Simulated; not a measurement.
# Pr2H2Si2Cu2, PBE +U: a self-consistent calculation at fixed positions

Program: an electronic-structure code (development build), plane waves with its own PAW datasets. The cell is a known structure type with other elements put in, at an estimated volume. It was generated, and needn't be a real material.

## Input

Lengths are in Å, energies in eV and positions fractional. Keys for the starting density, mixing and convergence are left out.

```yaml
crystal:
  lattice:
    - [4.00480589, 0.0, 0.0]
    - [0.0, 4.00480589, 0.0]
    - [0.0, 0.0, 7.6676177]
  atoms:
    - { symbol: Pr, position: [0.25, 0.25, 0.6709], spin: 2.0 }
    - { symbol: Pr, position: [0.75, 0.75, 0.3291], spin: -2.0 }
    - { symbol: H, position: [0.25, 0.75, 0.5], spin: 0.0 }
    - { symbol: H, position: [0.75, 0.25, 0.5], spin: 0.0 }
    - { symbol: Si, position: [0.25, 0.25, 0.1643], spin: 0.0 }
    - { symbol: Si, position: [0.75, 0.75, 0.8357], spin: 0.0 }
    - { symbol: Cu, position: [0.75, 0.25, 0.0], spin: 1.0 }
    - { symbol: Cu, position: [0.25, 0.75, 0.0], spin: -1.0 }
kpoints:
  mp_grid: { grid: [5, 5, 3], shift: [0.0, 0.0, 0.5] }
magnetization:
  spin_polarized: true
scf:
  occupations: { method: fermi_dirac }
hamiltonian:
  pseudopotentials: { kind: paw }
  xc: pbe
  hubbard:
    projectors: all-electron-ortho-atomic
    sites:
      - { species: Cu, l: d, u_eff: 6.36 }
      - { species: Pr, l: f, u_eff: 3.11 }
basis:
  ecutwfc: 420
```

## Result

- Free energy: -28424.6158 eV per cell, -3553.0770 eV per atom (its zero depends on the PAW datasets)
- Energy extrapolated to zero smearing: -28424.5672 eV per cell
- Valence electrons: 74
- k-points at the start of the run: 18
- Spin: collinear
- Total spin moment of the cell: about 0.0 μB

Electrons near each atom are the smooth valence density's integral over a sphere (radii in Å: Pr 1.40, H 0.66, Si 1.40, Cu 1.40). The spheres may overlap, only waves up to 11 Å⁻¹ are summed, and the values aren't ionic charges. The spin moments are the program's own, from other spheres that don't overlap.

| Atom | Electrons | Spin moment, μB |
|---|---|---|
| Pr 1 | 10.40 | 1.91 |
| Pr 2 | 10.40 | -1.91 |
| H 3 | 0.67 | 0.00 |
| H 4 | 0.67 | 0.00 |
| Si 5 | 3.48 | 0.00 |
| Si 6 | 3.48 | 0.00 |
| Cu 7 | 18.90 | 0.00 |
| Cu 8 | 18.90 | 0.00 |

Long-wave Fourier components of the smooth valence density, as its integral over the cell times exp(-iG·r), in electrons:

| h k l | d, Å | Re | Im |
|---|---|---|---|
| 0 0 1 | 7.668 | 27.2 | 0.00 |
| 0 0 2 | 3.834 | 23.7 | 0.00 |
| 0 1 1 | 3.550 | 9.30 | 0.00 |
| 0 1 -1 | 3.550 | -9.30 | 0.00 |
| 1 0 1 | 3.550 | 9.31 | 0.00 |
| 1 0 -1 | 3.550 | -9.31 | 0.00 |
| 1 1 0 | 2.832 | 17.9 | 0.00 |
| 1 -1 0 | 2.832 | -17.9 | 0.00 |
| 0 1 2 | 2.769 | -9.68 | 0.00 |
| 0 1 -2 | 2.769 | 9.68 | 0.00 |
| 1 0 2 | 2.769 | -9.69 | 0.00 |
| 1 0 -2 | 2.769 | 9.69 | 0.00 |
| 1 1 1 | 2.656 | 29.8 | 0.00 |
| 1 1 -1 | 2.656 | 29.8 | 0.00 |

This state isn't known to be the ground state. An open f shell has many self-consistent states, and a run often ends in a higher one.
